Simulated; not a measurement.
# O12Ni2Sr4Mo2, PBE +U: a self-consistent calculation at fixed positions

Program: an electronic-structure code (development build), plane waves with its own PAW datasets. The cell matches entry 1541624 of the Crystallography Open Database, at 1.004 times its volume per atom.

## Input

Lengths are in Å, energies in eV and positions fractional. Keys for the starting density, mixing and convergence are left out.

```yaml
crystal:
  lattice:
    - [3.9435281, 3.9435281, 7.88705619]
    - [-3.9435281, 3.9435281, 0.0]
    - [3.9435281, 3.9435281, 0.0]
  atoms:
    - { symbol: O, position: [0.0, 0.75, 0.25] }
    - { symbol: O, position: [0.5, 0.25, 0.25] }
    - { symbol: O, position: [0.0, 0.25, 0.25] }
    - { symbol: O, position: [0.5, 0.75, 0.25] }
    - { symbol: O, position: [0.0, 0.25, 0.75] }
    - { symbol: O, position: [0.5, 0.75, 0.75] }
    - { symbol: O, position: [0.0, 0.75, 0.75] }
    - { symbol: O, position: [0.5, 0.25, 0.75] }
    - { symbol: O, position: [0.25, 0.0, 0.75] }
    - { symbol: O, position: [0.75, 0.5, 0.75] }
    - { symbol: O, position: [0.25, 0.5, 0.25] }
    - { symbol: O, position: [0.75, 0.0, 0.25] }
    - { symbol: Ni, position: [0.0, 0.5, 0.5], spin: 2.0 }
    - { symbol: Ni, position: [0.5, 0.0, 0.5], spin: -2.0 }
    - { symbol: Sr, position: [0.25, 0.0, 0.25] }
    - { symbol: Sr, position: [0.75, 0.5, 0.25] }
    - { symbol: Sr, position: [0.25, 0.5, 0.75] }
    - { symbol: Sr, position: [0.75, 0.0, 0.75] }
    - { symbol: Mo, position: [0.0, 0.0, 0.0], spin: 2.0 }
    - { symbol: Mo, position: [0.5, 0.5, 0.0], spin: -2.0 }
kpoints:
  mp_grid: { grid: [3, 3, 4], shift: [0.5, 0.5, 0.5] }
magnetization:
  spin_polarized: true
scf:
  occupations: { method: fermi_dirac, width: 0.099 }
hamiltonian:
  pseudopotentials: { kind: paw }
  xc: pbe
  hubbard:
    projectors: all-electron-ortho-atomic
    sites:
      - { species: Mo, l: d, u_eff: 1.2 }
      - { species: Ni, l: d, u_eff: 6.65 }
      - { species: O, l: p, u_eff: 1.22 }
basis:
  ecutwfc: 420
```

## Result

- Free energy: -42580.0569 eV per cell, -2129.0028 eV per atom (its zero depends on the PAW datasets)
- Energy extrapolated to zero smearing: -42580.0566 eV per cell
- Valence electrons: 176
- k-points at the start of the run: 12
- Spin: collinear
- Total spin moment of the cell: about 0.0 μB

Electrons near each atom are the smooth valence density's integral over a sphere (radii in Å: O 0.95, Ni 1.38, Sr 1.40, Mo 1.40). The spheres may overlap, only waves up to 11 Å⁻¹ are summed, and the values aren't ionic charges. The spin moments are the program's own, from other spheres that don't overlap.

| Atom | Electrons | Spin moment, μB |
|---|---|---|
| O 1 | 5.73 | 0.03 |
| O 2 | 5.73 | -0.03 |
| O 3 | 5.73 | 0.03 |
| O 4 | 5.73 | -0.03 |
| O 5 | 5.73 | 0.03 |
| O 6 | 5.73 | -0.03 |
| O 7 | 5.73 | 0.03 |
| O 8 | 5.73 | -0.03 |
| O 9 | 5.73 | -0.04 |
| O 10 | 5.73 | 0.04 |
| O 11 | 5.73 | 0.04 |
| O 12 | 5.73 | -0.04 |
| Ni 13 | 18.16 | 1.70 |
| Ni 14 | 18.16 | -1.70 |
| Sr 15 | 8.02 | 0.00 |
| Sr 16 | 8.02 | 0.00 |
| Sr 17 | 8.02 | 0.00 |
| Sr 18 | 8.02 | 0.00 |
| Mo 19 | 13.29 | 0.01 |
| Mo 20 | 13.29 | -0.01 |

Long-wave Fourier components of the smooth valence density, as its integral over the cell times exp(-iG·r), in electrons:

| h k l | d, Å | Re | Im |
|---|---|---|---|
| 0 0 1 | 4.554 | -10.6 | 0.00 |
| 1 1 0 | 4.554 | -10.6 | 0.00 |
| 1 -1 0 | 4.554 | -10.6 | 0.00 |
| 2 0 1 | 4.554 | -10.6 | 0.00 |
| 1 1 1 | 3.943 | 44.8 | 0.00 |
| 1 -1 1 | 3.943 | 44.8 | 0.00 |
| 2 0 0 | 3.943 | 44.8 | 0.00 |
| 0 2 0 | 2.788 | 39.4 | 0.00 |
| 2 0 2 | 2.788 | 39.4 | 0.00 |
| 1 -1 -1 | 2.788 | 39.4 | 0.00 |
| 3 1 1 | 2.788 | 39.4 | 0.00 |
| 1 1 -1 | 2.788 | 39.4 | 0.00 |
| 3 -1 1 | 2.788 | 39.4 | 0.00 |
| 0 2 1 | 2.378 | -12.4 | 0.00 |

This state isn't known to be the ground state.
